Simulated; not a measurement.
# B8Mo2Th2, a composed functional: a self-consistent calculation at fixed positions

Program: an electronic-structure code (development build), plane waves with its own PAW datasets. The cell is strained, with displaced atoms. It was generated, and needn't be a real material.

## Input

Lengths are in Å, energies in eV and positions fractional. Keys for the starting density, mixing and convergence are left out.

```yaml
crystal:
  lattice:
    - [3.720311, 4.804481, 0.028173]
    - [3.553708, -4.675431, 0.09421]
    - [-0.06169, 0.025785, -3.765222]
  atoms:
    - { symbol: B, position: [0.382283, 0.380277, 0.500386] }
    - { symbol: B, position: [0.624452, 0.628416, 0.493894] }
    - { symbol: Mo, position: [0.173378, 0.161483, 0.001339] }
    - { symbol: Mo, position: [0.838052, 0.831915, 0.994987] }
    - { symbol: B, position: [0.092279, 0.90259, 0.488293] }
    - { symbol: B, position: [0.909843, 0.098037, 0.503732] }
    - { symbol: B, position: [0.387858, 0.076727, 0.505243] }
    - { symbol: B, position: [0.611388, 0.923763, 0.508059] }
    - { symbol: B, position: [0.082694, 0.38666, 0.496659] }
    - { symbol: B, position: [0.919227, 0.611466, 0.503119] }
    - { symbol: Th, position: [0.307874, 0.698153, 0.994382] }
    - { symbol: Th, position: [0.694926, 0.297882, 0.995071] }
kpoints:
  mp_grid: { grid: [3, 3, 5], shift: [0.5, 0.5, 0.0] }
magnetization:
  spin_polarized: false
scf:
  occupations: { method: fermi_dirac }
  lower_state_search: "off"
hamiltonian:
  pseudopotentials: { kind: paw }
  xc:
    exchange: { pbe: { weight: 1.0, kappa: 0.962, mu: 0.2585 } }
    correlation: lda
basis:
  ecutwfc: 420
```

## Result

- Free energy: -38205.8226 eV per cell, -3183.8185 eV per atom (its zero depends on the PAW datasets)
- Energy extrapolated to zero smearing: -38205.7466 eV per cell
- Valence electrons: 76
- k-points at the start of the run: 23
- Spin: not polarised

Electrons near each atom are the smooth valence density's integral over a sphere (radii in Å: B 1.15, Mo 1.40, Th 1.40). The spheres may overlap, only waves up to 11 Å⁻¹ are summed, and the values aren't ionic charges.

| Atom | Electrons |
|---|---|
| B 1 | 3.32 |
| B 2 | 3.35 |
| Mo 3 | 13.17 |
| Mo 4 | 13.17 |
| B 5 | 3.43 |
| B 6 | 3.41 |
| B 7 | 3.31 |
| B 8 | 3.30 |
| B 9 | 3.27 |
| B 10 | 3.29 |
| Th 11 | 8.85 |
| Th 12 | 8.84 |

Long-wave Fourier components of the smooth valence density, as its integral over the cell times exp(-iG·r), in electrons:

| h k l | d, Å | Re | Im |
|---|---|---|---|
| 1 0 0 | 5.869 | 6.71 | -0.36 |
| 0 1 0 | 5.670 | 7.78 | 0.24 |
| 1 -1 0 | 4.737 | 12.9 | -0.95 |
| 0 0 1 | 3.763 | 15.3 | 0.61 |
| 1 1 0 | 3.634 | -1.69 | 0.14 |
| 1 0 -1 | 3.194 | 4.82 | -0.15 |
| 0 1 -1 | 3.187 | 5.29 | 0.00 |
| 1 0 1 | 3.142 | 4.08 | -0.41 |
| 0 1 1 | 3.086 | 4.78 | 0.20 |
| 1 -1 1 | 2.968 | 7.40 | -0.94 |
| 2 -1 0 | 2.935 | 10.4 | -0.84 |
| 2 0 0 | 2.934 | -10.0 | 0.62 |
| 1 -1 -1 | 2.926 | 7.62 | -0.62 |
| 1 -2 0 | 2.860 | 10.2 | -0.85 |

This state isn't known to be the ground state.
